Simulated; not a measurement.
# LaCo2Si2, r2SCAN +U with spin-orbit coupling: a self-consistent calculation at fixed positions

Program: an electronic-structure code (development build), plane waves with its own PAW datasets. The cell is a known structure type with other elements put in, then strained and with its atoms displaced. It was generated, and needn't be a real material.

## Input

Lengths are in Å, energies in eV and positions fractional. Keys for the starting density, mixing and convergence are left out.

```yaml
crystal:
  lattice:
    - [-0.002651, 3.901896, -0.003142]
    - [3.917186, -0.002651, -0.002285]
    - [1.960496, 1.954061, -5.513829]
  atoms:
    - { symbol: La, position: [0.012087, 0.980512, 0.997818] }
    - { symbol: Co, position: [0.731468, 0.245397, 0.501939] }
    - { symbol: Co, position: [0.273084, 0.746155, 0.506165] }
    - { symbol: Si, position: [0.377054, 0.391445, 0.254869] }
    - { symbol: Si, position: [0.62675, 0.612986, 0.740257] }
kpoints:
  mp_grid: { grid: [5, 5, 3], shift: [0.5, 0.5, 0.5] }
magnetization:
  noncollinear: true
  spin_orbit: true
scf:
  occupations: { method: fermi_dirac }
hamiltonian:
  pseudopotentials: { kind: paw_fr }
  xc: r2scan
  hubbard:
    projectors: all-electron-ortho-atomic
    sites: [{ species: La, l: f, u_eff: 2.11 }]
basis:
  ecutwfc: 500
```

## Result

- Free energy: -17791.1487 eV per cell, -3558.2297 eV per atom (its zero depends on the PAW datasets)
- Energy extrapolated to zero smearing: -17791.1018 eV per cell
- Valence electrons: 53
- k-points at the start of the run: 38
- Spin: spinor wavefunctions, with every site's spin moment under 0.01 μB

Electrons near each atom are the smooth valence density's integral over a sphere (radii in Å: La 1.40, Co 1.39, Si 1.40). The spheres may overlap, only waves up to 11 Å⁻¹ are summed, and the values aren't ionic charges.

| Atom | Electrons |
|---|---|
| La 1 | 8.22 |
| Co 2 | 16.88 |
| Co 3 | 16.89 |
| Si 4 | 3.56 |
| Si 5 | 3.64 |

Eigenvalues of the Hubbard occupation matrices (spin and orbital together):

- La 1 4f: 0.01 0.01 0.01 0.01 0.01 0.01 0.01 0.01 0.01 0.01 0.01 0.01 0.01 0.01

Long-wave Fourier components of the smooth valence density, as the integral over the cell of the density times exp(-iG·r), in electrons:

| h k l | d, Å | Re | Im |
|---|---|---|---|
| 0 0 1 | 5.511 | -23.3 | 0.90 |
| 0 1 1 | 3.692 | 2.85 | 0.75 |
| 0 1 0 | 3.690 | 2.77 | 0.72 |
| 1 0 1 | 3.680 | 7.07 | -0.52 |
| 1 0 0 | 3.676 | -0.69 | -0.34 |
| 1 -1 0 | 2.766 | -19.0 | 0.34 |
| 1 1 1 | 2.763 | -18.9 | 0.50 |
| 0 0 2 | 2.756 | 25.6 | -1.20 |
| 0 1 2 | 2.681 | 5.08 | 0.49 |
| 0 1 -1 | 2.678 | 4.43 | 0.33 |
| 1 0 2 | 2.677 | 0.59 | 0.11 |
| 1 0 -1 | 2.673 | 7.03 | -0.28 |
| 1 -1 1 | 2.473 | 24.8 | -1.95 |
| 1 -1 -1 | 2.472 | 24.8 | -0.88 |

A later search on this cell and these settings reached a lower state, so the state above isn't the ground state.
